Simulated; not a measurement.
# N2Ti2I2, PBE +U: a self-consistent calculation at fixed positions

Program: an electronic-structure code (development build), plane waves with its own PAW datasets. The cell matches entry 1537488 of the Crystallography Open Database, at 0.981 times its volume per atom.

## Input

Lengths are in Å, energies in eV and positions fractional. Keys for the starting density, mixing and convergence are left out.

```yaml
crystal:
  lattice:
    - [3.91540877, 0.0, 0.0]
    - [0.0, 3.49217504, 0.0]
    - [0.0, 0.0, 8.89684992]
  atoms:
    - { symbol: "N", position: [0.0, 0.0, 0.97] }
    - { symbol: "N", position: [0.5, 0.5, 0.03] }
    - { symbol: Ti, position: [0.0, 0.5, 0.08], spin: 1, spin_axis: [0.0, 0.0, 1.0] }
    - { symbol: Ti, position: [0.5, 0.0, 0.92], spin: 1, spin_axis: [0.0, 0.0, 1.0] }
    - { symbol: I, position: [0.0, 0.0, 0.315] }
    - { symbol: I, position: [0.5, 0.5, 0.685] }
kpoints:
  mp_grid: { grid: [5, 5, 2], shift: [0.5, 0.5, 0.5] }
magnetization:
  noncollinear: true
  spin_orbit: false
scf:
  occupations: { method: fermi_dirac }
hamiltonian:
  pseudopotentials: { kind: paw }
  xc: pbe
  hubbard:
    projectors: all-electron-ortho-atomic
    sites: [{ species: Ti, l: d, u_eff: 1.52 }]
basis:
  ecutwfc: 420
```

## Result

- Free energy: -20797.0831 eV per cell, -3466.1805 eV per atom (its zero depends on the PAW datasets)
- Energy extrapolated to zero smearing: -20797.0829 eV per cell
- Valence electrons: 68
- k-points at the start of the run: 9
- Spin: spinor wavefunctions, with every site's spin moment under 0.01 μB

Electrons near each atom are the smooth valence density's integral over a sphere (radii in Å: N 1.02, Ti 1.40, I 1.40). The spheres may overlap, only waves up to 11 Å⁻¹ are summed, and the values aren't ionic charges.

| Atom | Electrons |
|---|---|
| N 1 | 5.03 |
| N 2 | 5.03 |
| Ti 3 | 11.59 |
| Ti 4 | 11.59 |
| I 5 | 15.19 |
| I 6 | 15.19 |

Eigenvalues of the Hubbard occupation matrices (spin and orbital together):

- Ti 3 3d: 0.18 0.18 0.19 0.19 0.22 0.22 0.33 0.33 0.36 0.36
- Ti 4 3d: 0.18 0.18 0.19 0.19 0.22 0.22 0.33 0.33 0.36 0.36

Long-wave Fourier components of the smooth valence density, as its integral over the cell times exp(-iG·r), in electrons:

| h k l | d, Å | Re | Im |
|---|---|---|---|
| 0 0 1 | 8.897 | 16.3 | 0.00 |
| 0 0 2 | 4.448 | -0.26 | 0.00 |
| 1 0 1 | 3.584 | 0.00 | -27.6 |
| 1 0 -1 | 3.584 | 0.00 | 27.6 |
| 0 1 1 | 3.251 | 0.00 | -11.2 |
| 0 1 -1 | 3.251 | 0.00 | 11.2 |
| 0 0 3 | 2.966 | 25.6 | 0.00 |
| 1 0 2 | 2.939 | 0.00 | 4.93 |
| 1 0 -2 | 2.939 | 0.00 | -4.93 |
| 0 1 2 | 2.747 | 0.00 | 27.3 |
| 0 1 -2 | 2.747 | 0.00 | -27.3 |
| 1 1 0 | 2.606 | 11.1 | 0.00 |
| 1 -1 0 | 2.606 | 11.1 | 0.00 |
| 1 1 1 | 2.501 | -11.7 | 0.00 |

This state isn't known to be the ground state.
